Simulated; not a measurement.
# HfF6Rb2, PBE0: a self-consistent calculation at fixed positions

Program: an electronic-structure code (development build), plane waves with its own PAW datasets. The cell matches entry 1534288 of the Crystallography Open Database, at 0.987 times its volume per atom.

## Input

Lengths are in Å, energies in eV and positions fractional. Keys for the starting density, mixing and convergence are left out.

```yaml
crystal:
  lattice:
    - [6.106579, 0.0, 0.0]
    - [-3.053289, 5.288452, 0.0]
    - [0.0, 0.0, 4.793475]
  atoms:
    - { symbol: Hf, position: [0.0, 0.0, 0.0] }
    - { symbol: F, position: [0.167, 0.833, 0.206] }
    - { symbol: F, position: [0.167, 0.334, 0.206] }
    - { symbol: F, position: [0.666, 0.833, 0.206] }
    - { symbol: F, position: [0.833, 0.167, 0.794] }
    - { symbol: F, position: [0.334, 0.167, 0.794] }
    - { symbol: F, position: [0.833, 0.666, 0.794] }
    - { symbol: Rb, position: [0.3333, 0.6667, 0.691] }
    - { symbol: Rb, position: [0.6667, 0.3333, 0.309] }
kpoints:
  mp_grid: { grid: [2, 2, 3], shift: [0, 0, 0] }
magnetization:
  spin_polarized: false
scf:
  occupations: { method: fermi_dirac, width: 0.0163 }
hamiltonian:
  pseudopotentials: { kind: paw }
  xc: pbe0
basis:
  ecutwfc: 420
```

## Result

The hybrid ran on the mesh above. Its free energy and density were then corrected to a 4×4×4 mesh, by adding the change that a PBE run showed between the two meshes.

- Free energy: -27122.5171 eV per cell, -3013.6130 eV per atom (its zero depends on the PAW datasets)
- Valence electrons: 86
- k-points at the start of the run: 6
- Spin: not polarised

Electrons near each atom are the smooth valence density's integral over a sphere (radii in Å: Hf 1.40, F 0.96, Rb 1.40). The spheres may overlap, only waves up to 11 Å⁻¹ are summed, and the values aren't ionic charges.

| Atom | Electrons |
|---|---|
| Hf 1 | 24.34 |
| F 2 | 6.77 |
| F 3 | 6.77 |
| F 4 | 6.77 |
| F 5 | 6.77 |
| F 6 | 6.77 |
| F 7 | 6.77 |
| Rb 8 | 7.45 |
| Rb 9 | 7.45 |

Long-wave Fourier components of the smooth valence density, as its integral over the cell times exp(-iG·r), in electrons:

| h k l | d, Å | Re | Im |
|---|---|---|---|
| 1 0 0 | 5.288 | 21.7 | 0.00 |
| 0 1 0 | 5.288 | 21.7 | 0.00 |
| 1 -1 0 | 5.288 | 21.7 | 0.00 |
| 0 0 1 | 4.793 | 27.4 | 0.00 |
| 1 0 1 | 3.552 | 20.5 | 0.00 |
| 1 0 -1 | 3.552 | 24.3 | 0.00 |
| 0 1 1 | 3.552 | 24.3 | 0.00 |
| 0 1 -1 | 3.552 | 20.5 | 0.00 |
| 1 -1 1 | 3.552 | 24.3 | 0.00 |
| 1 -1 -1 | 3.552 | 20.5 | 0.00 |
| 1 1 0 | 3.053 | 14.7 | 0.00 |
| 1 -2 0 | 3.053 | 14.7 | 0.00 |
| 2 -1 0 | 3.053 | 14.7 | 0.00 |
| 2 0 0 | 2.644 | -3.11 | 0.00 |

This state isn't known to be the ground state.
